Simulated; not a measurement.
# Yb4Nb, r2SCAN: a self-consistent calculation at fixed positions

Program: an electronic-structure code (development build), plane waves with its own PAW datasets. The cell is a crystal's, with a point defect. It was generated, and needn't be a real material.

## Input

Lengths are in Å, energies in eV and positions fractional. Keys for the starting density, mixing and convergence are left out.

```yaml
crystal:
  lattice:
    - [6.333278, 3.695983, 0.16683]
    - [-2.061538, 3.610152, -0.074008]
    - [2.334067, 3.626843, 6.727882]
  atoms:
    - { symbol: Yb, position: [0.072696, 0.379146, 0.233308] }
    - { symbol: Yb, position: [0.553914, 0.819187, 0.279045] }
    - { symbol: Yb, position: [0.418446, 0.097777, 0.784268] }
    - { symbol: Yb, position: [0.946214, 0.50887, 0.75749] }
    - { symbol: Nb, position: [0.766944, 0.74929, 0.488806] }
kpoints:
  mp_grid: { grid: [3, 5, 3], shift: [0.0, 0.5, 0.0] }
magnetization:
  spin_polarized: false
scf:
  occupations: { method: fermi_dirac }
  lower_state_search: "off"
hamiltonian:
  pseudopotentials: { kind: paw }
  xc: r2scan
basis:
  ecutwfc: 500
```

## Result

- Free energy: -59783.3226 eV per cell, -11956.6645 eV per atom (its zero depends on the PAW datasets)
- Energy extrapolated to zero smearing: -59783.1035 eV per cell
- Valence electrons: 109
- k-points at the start of the run: 23
- Spin: not polarised

Electrons near each atom are the smooth valence density's integral over a sphere (radii in Å: Yb 1.40, Nb 1.40). The spheres may overlap, only waves up to 11 Å⁻¹ are summed, and the values aren't ionic charges.

| Atom | Electrons |
|---|---|
| Yb 1 | 22.01 |
| Yb 2 | 21.98 |
| Yb 3 | 21.94 |
| Yb 4 | 21.92 |
| Nb 5 | 11.29 |

Long-wave Fourier components of the smooth valence density, as its integral over the cell times exp(-iG·r), in electrons:

| h k l | d, Å | Re | Im |
|---|---|---|---|
| 0 0 1 | 6.673 | -7.37 | -0.85 |
| 1 0 1 | 6.553 | 3.06 | -12.9 |
| 1 0 0 | 6.299 | 1.76 | 5.39 |
| 0 1 0 | 4.009 | -9.20 | 3.21 |
| 0 1 1 | 3.927 | 13.6 | -13.4 |
| 1 0 2 | 3.884 | -3.69 | -1.98 |
| 1 0 -1 | 3.726 | 0.12 | -14.0 |
| 2 0 1 | 3.663 | -42.7 | 1.70 |
| 1 1 1 | 3.631 | -10.9 | -3.62 |
| 1 -1 0 | 3.598 | -24.3 | 10.7 |
| 0 0 2 | 3.336 | -58.9 | 12.5 |
| 2 0 2 | 3.276 | -57.5 | 7.35 |
| 1 -1 1 | 3.241 | 44.5 | -20.2 |
| 1 1 0 | 3.201 | -68.4 | -19.6 |

This state isn't known to be the ground state.
